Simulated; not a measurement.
# Ti2In, PBE: a self-consistent calculation at fixed positions

Program: an electronic-structure code (development build), plane waves with its own PAW datasets. The cell is a known structure type with other elements put in, at an estimated volume. It was generated, and needn't be a real material.

## Input

Lengths are in Å, energies in eV and positions fractional. Keys for the starting density, mixing and convergence are left out.

```yaml
crystal:
  lattice:
    - [0.0, 2.931786, 0.0]
    - [2.931786, 0.0, 0.0]
    - [1.465893, 1.465893, -6.866416]
  atoms:
    - { symbol: Ti, position: [0.324, 0.324, 0.352] }
    - { symbol: Ti, position: [0.676, 0.676, 0.648] }
    - { symbol: In, position: [0.0, 0.0, 0.0] }
kpoints:
  mp_grid: { grid: [6, 6, 3], shift: [0.5, 0.5, 0.5] }
magnetization:
  spin_polarized: false
scf:
  occupations: { method: fermi_dirac, width: 0.0307 }
  lower_state_search: "off"
hamiltonian:
  pseudopotentials: { kind: paw }
  xc: pbe
basis:
  ecutwfc: 420
```

## Result

- Free energy: -10597.5330 eV per cell, -3532.5110 eV per atom (its zero depends on the PAW datasets)
- Energy extrapolated to zero smearing: -10597.5248 eV per cell
- Valence electrons: 37
- k-points at the start of the run: 33
- Spin: not polarised

Electrons near each atom are the smooth valence density's integral over a sphere (radii in Å: Ti 1.40, In 1.40). The spheres may overlap, only waves up to 11 Å⁻¹ are summed, and the values aren't ionic charges.

| Atom | Electrons |
|---|---|
| Ti 1 | 10.79 |
| Ti 2 | 10.79 |
| In 3 | 11.60 |

Long-wave Fourier components of the smooth valence density, as its integral over the cell times exp(-iG·r), in electrons:

| h k l | d, Å | Re | Im |
|---|---|---|---|
| 0 0 1 | 6.866 | -1.39 | 0.00 |
| 0 0 2 | 3.433 | 4.03 | 0.00 |
| 0 1 0 | 2.867 | 1.04 | 0.00 |
| 0 1 1 | 2.867 | 1.04 | 0.00 |
| 1 0 0 | 2.867 | 1.04 | 0.00 |
| 1 0 1 | 2.867 | 1.04 | 0.00 |
| 0 1 2 | 2.469 | 18.1 | 0.00 |
| 0 1 -1 | 2.469 | 18.1 | 0.00 |
| 1 0 2 | 2.469 | 18.1 | 0.00 |
| 1 0 -1 | 2.469 | 18.1 | 0.00 |
| 0 0 3 | 2.289 | 16.2 | 0.00 |
| 1 1 1 | 2.073 | 15.0 | 0.00 |
| 1 -1 0 | 2.073 | 15.0 | 0.00 |
| 0 1 3 | 2.004 | -2.33 | 0.00 |

This state isn't known to be the ground state.
